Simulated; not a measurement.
# Tm2, PBE: a self-consistent calculation at fixed positions

Program: an electronic-structure code (development build), plane waves with its own PAW datasets. The cell matches entry 9010996 of the Crystallography Open Database, at 1.016 times its volume per atom.

## Input

Lengths are in Å, energies in eV and positions fractional. Keys for the starting density, mixing and convergence are left out.

```yaml
crystal:
  lattice:
    - [1.77818, 3.079893, 0.0]
    - [-1.77818, 3.079893, 0.0]
    - [0.0, 0.0, 5.584213]
  atoms:
    - { symbol: Tm, position: [0.33333, 0.33334, 0.25] }
    - { symbol: Tm, position: [0.66666, 0.66667, 0.75] }
kpoints:
  mp_grid: { grid: [6, 6, 3], shift: [0.0, 0.0, 0.5] }
magnetization:
  spin_polarized: false
scf:
  occupations: { method: fermi_dirac }
  lower_state_search: "off"
hamiltonian:
  pseudopotentials: { kind: paw }
  xc: pbe
basis:
  ecutwfc: 420
```

## Result

- Free energy: -25822.8324 eV per cell, -12911.4162 eV per atom (its zero depends on the PAW datasets)
- Energy extrapolated to zero smearing: -25822.4767 eV per cell
- Valence electrons: 46
- k-points at the start of the run: 14
- Spin: not polarised

Electrons near each atom are the smooth valence density's integral over a sphere (radii in Å: Tm 1.40). The spheres may overlap, only waves up to 11 Å⁻¹ are summed, and the values aren't ionic charges.

| Atom | Electrons |
|---|---|
| Tm 1 | 20.92 |
| Tm 2 | 20.92 |

Long-wave Fourier components of the smooth valence density, as its integral over the cell times exp(-iG·r), in electrons:

| h k l | d, Å | Re | Im |
|---|---|---|---|
| 0 1 0 | 3.080 | -15.9 | 0.00 |
| 1 0 0 | 3.080 | -15.9 | 0.00 |
| 1 1 0 | 3.080 | -15.9 | 0.00 |
| 0 0 2 | 2.792 | -30.2 | 0.00 |
| 0 1 1 | 2.697 | -25.6 | 0.00 |
| 0 1 -1 | 2.697 | 25.6 | 0.00 |
| 1 0 1 | 2.697 | -25.6 | 0.00 |
| 1 0 -1 | 2.697 | 25.6 | 0.00 |
| 1 1 1 | 2.697 | 25.6 | 0.00 |
| 1 1 -1 | 2.697 | -25.6 | 0.00 |
| 1 1 2 | 2.069 | 12.1 | 0.00 |
| 1 1 -2 | 2.069 | 12.1 | 0.00 |
| 0 1 2 | 2.069 | 12.1 | 0.00 |
| 0 1 -2 | 2.069 | 12.1 | 0.00 |

This state isn't known to be the ground state.
